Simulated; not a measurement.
# V4F8H4, r2SCAN: a self-consistent calculation at fixed positions

Program: an electronic-structure code (development build), plane waves with its own PAW datasets. The cell is a known structure type with other elements put in, then strained and with its atoms displaced. It was generated, and needn't be a real material.

## Input

Lengths are in Å, energies in eV and positions fractional. Keys for the starting density, mixing and convergence are left out.

```yaml
crystal:
  lattice:
    - [4.562663, 0.035434, -0.011763]
    - [0.076344, 9.198335, 0.155463]
    - [-0.007652, 0.046939, 2.866757]
  atoms:
    - { symbol: V, position: [0.039482, 0.856996, 0.245834] }
    - { symbol: V, position: [0.950942, 0.146386, 0.751743] }
    - { symbol: V, position: [0.545423, 0.643152, 0.743315] }
    - { symbol: V, position: [0.450645, 0.355773, 0.240145] }
    - { symbol: F, position: [0.70493, 0.201499, 0.261542] }
    - { symbol: F, position: [0.293553, 0.799904, 0.765238] }
    - { symbol: F, position: [0.19604, 0.305651, 0.762748] }
    - { symbol: F, position: [0.792086, 0.693006, 0.263337] }
    - { symbol: F, position: [0.199071, 0.055829, 0.248257] }
    - { symbol: F, position: [0.810487, 0.945318, 0.75928] }
    - { symbol: F, position: [0.696802, 0.44922, 0.752534] }
    - { symbol: F, position: [0.301501, 0.549961, 0.252334] }
    - { symbol: H, position: [0.38842, 0.100048, 0.253848] }
    - { symbol: H, position: [0.604108, 0.903982, 0.754687] }
    - { symbol: H, position: [0.876618, 0.400666, 0.752535] }
    - { symbol: H, position: [0.104541, 0.597184, 0.244525] }
kpoints:
  mp_grid: { grid: [4, 2, 6], shift: [0.5, 0.0, 0.0] }
magnetization:
  spin_polarized: false
scf:
  occupations: { method: fermi_dirac }
  lower_state_search: "off"
hamiltonian:
  pseudopotentials: { kind: paw }
  xc: r2scan
basis:
  ecutwfc: 500
```

## Result

- Free energy: -18191.2301 eV per cell, -1136.9519 eV per atom (its zero depends on the PAW datasets)
- Energy extrapolated to zero smearing: -18190.9517 eV per cell
- Valence electrons: 112
- k-points at the start of the run: 24
- Spin: not polarised

Electrons near each atom are the smooth valence density's integral over a sphere (radii in Å: V 1.40, F 0.96, H 0.66). The spheres may overlap, only waves up to 11 Å⁻¹ are summed, and the values aren't ionic charges.

| Atom | Electrons |
|---|---|
| V 1 | 13.60 |
| V 2 | 13.67 |
| V 3 | 13.79 |
| V 4 | 13.76 |
| F 5 | 6.96 |
| F 6 | 6.93 |
| F 7 | 6.93 |
| F 8 | 6.93 |
| F 9 | 7.00 |
| F 10 | 7.00 |
| F 11 | 7.04 |
| F 12 | 7.00 |
| H 13 | 1.06 |
| H 14 | 0.91 |
| H 15 | 1.17 |
| H 16 | 0.98 |

Long-wave Fourier components of the smooth valence density, as its integral over the cell times exp(-iG·r), in electrons:

| h k l | d, Å | Re | Im |
|---|---|---|---|
| 0 1 0 | 9.194 | -0.80 | -0.34 |
| 0 2 0 | 4.597 | -9.45 | 0.06 |
| 1 0 0 | 4.562 | 0.53 | 0.37 |
| 1 1 0 | 4.113 | 27.2 | -0.02 |
| 1 -1 0 | 4.061 | 27.7 | 0.39 |
| 1 2 0 | 3.265 | 8.68 | 0.29 |
| 1 -2 0 | 3.212 | -9.08 | -0.88 |
| 0 3 0 | 3.065 | -0.13 | 0.86 |
| 0 0 1 | 2.865 | 0.98 | 0.02 |
| 0 1 1 | 2.762 | 0.08 | -0.53 |
| 0 1 -1 | 2.710 | 0.80 | -0.42 |
| 1 3 0 | 2.563 | -19.4 | 0.49 |
| 1 -3 0 | 2.525 | -15.8 | -0.98 |
| 0 2 1 | 2.469 | 3.38 | 1.88 |

This state isn't known to be the ground state.
